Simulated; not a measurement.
# Fe2Hf4, RPBE: a self-consistent calculation at fixed positions

Program: an electronic-structure code (development build), plane waves with its own PAW datasets. The cell is a known structure type with other elements put in, then strained and with its atoms displaced. It was generated, and needn't be a real material.

## Input

Lengths are in Å, energies in eV and positions fractional. Keys for the starting density, mixing and convergence are left out.

```yaml
crystal:
  lattice:
    - [-3.443229, 3.258966, 3.06575]
    - [3.312137, -3.341648, 3.010514]
    - [3.488405, 3.386823, -3.160089]
  atoms:
    - { symbol: Fe, position: [0.198283, 0.216525, 0.00075] }
    - { symbol: Fe, position: [0.765659, 0.738705, 0.045337] }
    - { symbol: Hf, position: [0.686828, 0.111077, 0.860341] }
    - { symbol: Hf, position: [0.196934, 0.357006, 0.511126] }
    - { symbol: Hf, position: [0.343938, 0.872643, 0.174964] }
    - { symbol: Hf, position: [0.822627, 0.721212, 0.493388] }
kpoints:
  mp_grid: { grid: [4, 4, 4], shift: [0.0, 0.0, 0.0] }
magnetization:
  spin_polarized: false
scf:
  occupations: { method: fermi_dirac, width: 0.0558 }
  lower_state_search: "off"
hamiltonian:
  pseudopotentials: { kind: paw }
  xc: rpbe
basis:
  ecutwfc: 420
```

## Result

- Free energy: -71904.3290 eV per cell, -11984.0548 eV per atom (its zero depends on the PAW datasets)
- Energy extrapolated to zero smearing: -71904.2909 eV per cell
- Valence electrons: 136
- k-points at the start of the run: 36
- Spin: not polarised

Electrons near each atom are the smooth valence density's integral over a sphere (radii in Å: Fe 1.40, Hf 1.40). The spheres may overlap, only waves up to 11 Å⁻¹ are summed, and the values aren't ionic charges.

| Atom | Electrons |
|---|---|
| Fe 1 | 15.71 |
| Fe 2 | 15.63 |
| Hf 3 | 23.87 |
| Hf 4 | 23.70 |
| Hf 5 | 23.73 |
| Hf 6 | 23.85 |

Long-wave Fourier components of the smooth valence density, as its integral over the cell times exp(-iG·r), in electrons:

| h k l | d, Å | Re | Im |
|---|---|---|---|
| 0 0 1 | 4.780 | 7.69 | -6.02 |
| 1 -1 0 | 4.721 | 16.0 | 10.7 |
| 1 0 -1 | 4.628 | 3.67 | 1.67 |
| 0 1 -1 | 4.544 | 6.22 | -5.31 |
| 0 1 0 | 4.433 | 15.9 | 6.15 |
| 1 0 0 | 4.421 | 2.01 | 1.65 |
| 1 -1 -1 | 3.398 | -8.46 | -1.42 |
| 1 -1 1 | 3.322 | -31.5 | -1.05 |
| 1 1 -1 | 3.035 | 45.3 | -16.9 |
| 1 0 -2 | 2.776 | 46.9 | 2.97 |
| 0 1 -2 | 2.737 | -42.5 | -7.72 |
| 2 -1 -1 | 2.725 | -49.7 | -0.01 |
| 1 -2 1 | 2.673 | 17.9 | 14.9 |
| 1 -2 0 | 2.669 | -57.4 | -6.54 |

This state isn't known to be the ground state.
